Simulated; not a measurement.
# YSi2Ir2, r2SCAN: a self-consistent calculation at fixed positions

Program: an electronic-structure code (development build), plane waves with its own PAW datasets. The cell is a known structure type with other elements put in, at an estimated volume. It was generated, and needn't be a real material.

## Input

Lengths are in Å, energies in eV and positions fractional. Keys for the starting density, mixing and convergence are left out.

```yaml
crystal:
  lattice:
    - [0.0, 4.086504, 0.0]
    - [4.086504, 0.0, 0.0]
    - [2.043252, 2.043252, -4.819356]
  atoms:
    - { symbol: "Y", position: [0.0, 0.0, 0.0] }
    - { symbol: Si, position: [0.375, 0.375, 0.25] }
    - { symbol: Si, position: [0.625, 0.625, 0.75] }
    - { symbol: Ir, position: [0.75, 0.25, 0.5] }
    - { symbol: Ir, position: [0.25, 0.75, 0.5] }
kpoints:
  mp_grid: { grid: [5, 5, 4], shift: [0.5, 0.5, 0.0] }
magnetization:
  spin_polarized: false
scf:
  occupations: { method: fermi_dirac }
  lower_state_search: "off"
hamiltonian:
  pseudopotentials: { kind: paw }
  xc: r2scan
basis:
  ecutwfc: 500
```

## Result

- Free energy: -29041.1514 eV per cell, -5808.2303 eV per atom (its zero depends on the PAW datasets)
- Energy extrapolated to zero smearing: -29041.1290 eV per cell
- Valence electrons: 53
- k-points at the start of the run: 33
- Spin: not polarised

Electrons near each atom are the smooth valence density's integral over a sphere (radii in Å: Y 1.40, Si 1.40, Ir 1.40). The spheres may overlap, only waves up to 11 Å⁻¹ are summed, and the values aren't ionic charges.

| Atom | Electrons |
|---|---|
| Y 1 | 8.87 |
| Si 2 | 4.19 |
| Si 3 | 4.19 |
| Ir 4 | 16.40 |
| Ir 5 | 16.40 |

Long-wave Fourier components of the smooth valence density, as its integral over the cell times exp(-iG·r), in electrons:

| h k l | d, Å | Re | Im |
|---|---|---|---|
| 0 0 1 | 4.819 | -19.5 | 0.00 |
| 0 1 0 | 3.762 | 4.03 | 0.00 |
| 0 1 1 | 3.762 | 4.03 | 0.00 |
| 1 0 0 | 3.762 | 4.03 | 0.00 |
| 1 0 1 | 3.762 | 4.03 | 0.00 |
| 1 1 1 | 2.890 | -12.4 | 0.00 |
| 1 -1 0 | 2.890 | -12.4 | 0.00 |
| 0 1 2 | 2.526 | 4.97 | 0.00 |
| 0 1 -1 | 2.526 | 4.98 | 0.00 |
| 1 0 2 | 2.526 | 4.97 | 0.00 |
| 1 0 -1 | 2.526 | 4.98 | 0.00 |
| 1 1 0 | 2.478 | 20.0 | 0.00 |
| 1 1 2 | 2.478 | 20.0 | 0.00 |
| 1 -1 1 | 2.478 | 20.0 | 0.00 |

This state isn't known to be the ground state.
